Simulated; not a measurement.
# Sb4Au4Eu4, PBE: a self-consistent calculation at fixed positions

Program: an electronic-structure code (development build), plane waves with its own PAW datasets. The cell is strained, with displaced atoms. It was generated, and needn't be a real material.

## Input

Lengths are in Å, energies in eV and positions fractional. Keys for the starting density, mixing and convergence are left out.

```yaml
crystal:
  lattice:
    - [6.64944, 4.044365, 0.16739]
    - [-2.22703, 4.062639, -0.009955]
    - [2.372369, 4.125657, 8.413024]
  atoms:
    - { symbol: Sb, position: [0.038862, 0.399622, 0.23994] }
    - { symbol: Sb, position: [0.543071, 0.892842, 0.24188] }
    - { symbol: Sb, position: [0.46459, 0.128434, 0.732541] }
    - { symbol: Sb, position: [0.9532, 0.628169, 0.760168] }
    - { symbol: Au, position: [0.294075, 0.572663, 0.782679] }
    - { symbol: Au, position: [0.801271, 0.121703, 0.756785] }
    - { symbol: Au, position: [0.2033, 0.862607, 0.255378] }
    - { symbol: Au, position: [0.730678, 0.40283, 0.226155] }
    - { symbol: Eu, position: [0.001014, 0.970221, 0.009151] }
    - { symbol: Eu, position: [0.510517, 0.452676, 0.006263] }
    - { symbol: Eu, position: [0.263847, 0.253563, 0.501794] }
    - { symbol: Eu, position: [0.709262, 0.770502, 0.49606] }
kpoints:
  mp_grid: { grid: [3, 4, 2], shift: [0.5, 0.0, 0.0] }
magnetization:
  spin_polarized: false
scf:
  occupations: { method: fermi_dirac }
  lower_state_search: "off"
hamiltonian:
  pseudopotentials: { kind: paw }
  xc: pbe
basis:
  ecutwfc: 420
```

## Result

- Free energy: -113583.0578 eV per cell, -9465.2548 eV per atom (its zero depends on the PAW datasets)
- Energy extrapolated to zero smearing: -113581.2800 eV per cell
- Valence electrons: 204
- k-points at the start of the run: 14
- Spin: not polarised

Electrons near each atom are the smooth valence density's integral over a sphere (radii in Å: Sb 1.40, Au 1.40, Eu 1.40). The spheres may overlap, only waves up to 11 Å⁻¹ are summed, and the values aren't ionic charges.

| Atom | Electrons |
|---|---|
| Sb 1 | 13.38 |
| Sb 2 | 13.37 |
| Sb 3 | 13.40 |
| Sb 4 | 13.31 |
| Au 5 | 18.06 |
| Au 6 | 18.00 |
| Au 7 | 17.99 |
| Au 8 | 18.10 |
| Eu 9 | 14.77 |
| Eu 10 | 14.76 |
| Eu 11 | 14.71 |
| Eu 12 | 14.75 |

Long-wave Fourier components of the smooth valence density, as its integral over the cell times exp(-iG·r), in electrons:

| h k l | d, Å | Re | Im |
|---|---|---|---|
| 0 0 1 | 8.329 | 7.37 | -1.95 |
| 1 0 1 | 7.160 | 6.63 | -0.24 |
| 1 0 0 | 6.929 | -1.54 | 2.12 |
| 1 0 2 | 4.612 | 0.19 | 0.99 |
| 0 1 0 | 4.466 | -3.85 | -2.05 |
| 0 1 1 | 4.453 | 0.63 | -0.66 |
| 1 0 -1 | 4.429 | 5.12 | 4.19 |
| 0 0 2 | 4.164 | -51.6 | -1.85 |
| 1 1 1 | 4.058 | -3.26 | 5.51 |
| 1 -1 0 | 3.900 | -1.52 | -2.32 |
| 2 0 1 | 3.885 | -7.29 | 4.10 |
| 1 1 2 | 3.673 | -12.6 | 4.59 |
| 1 1 0 | 3.623 | 5.71 | 8.07 |
| 2 0 2 | 3.580 | 6.55 | -16.8 |

This state isn't known to be the ground state.
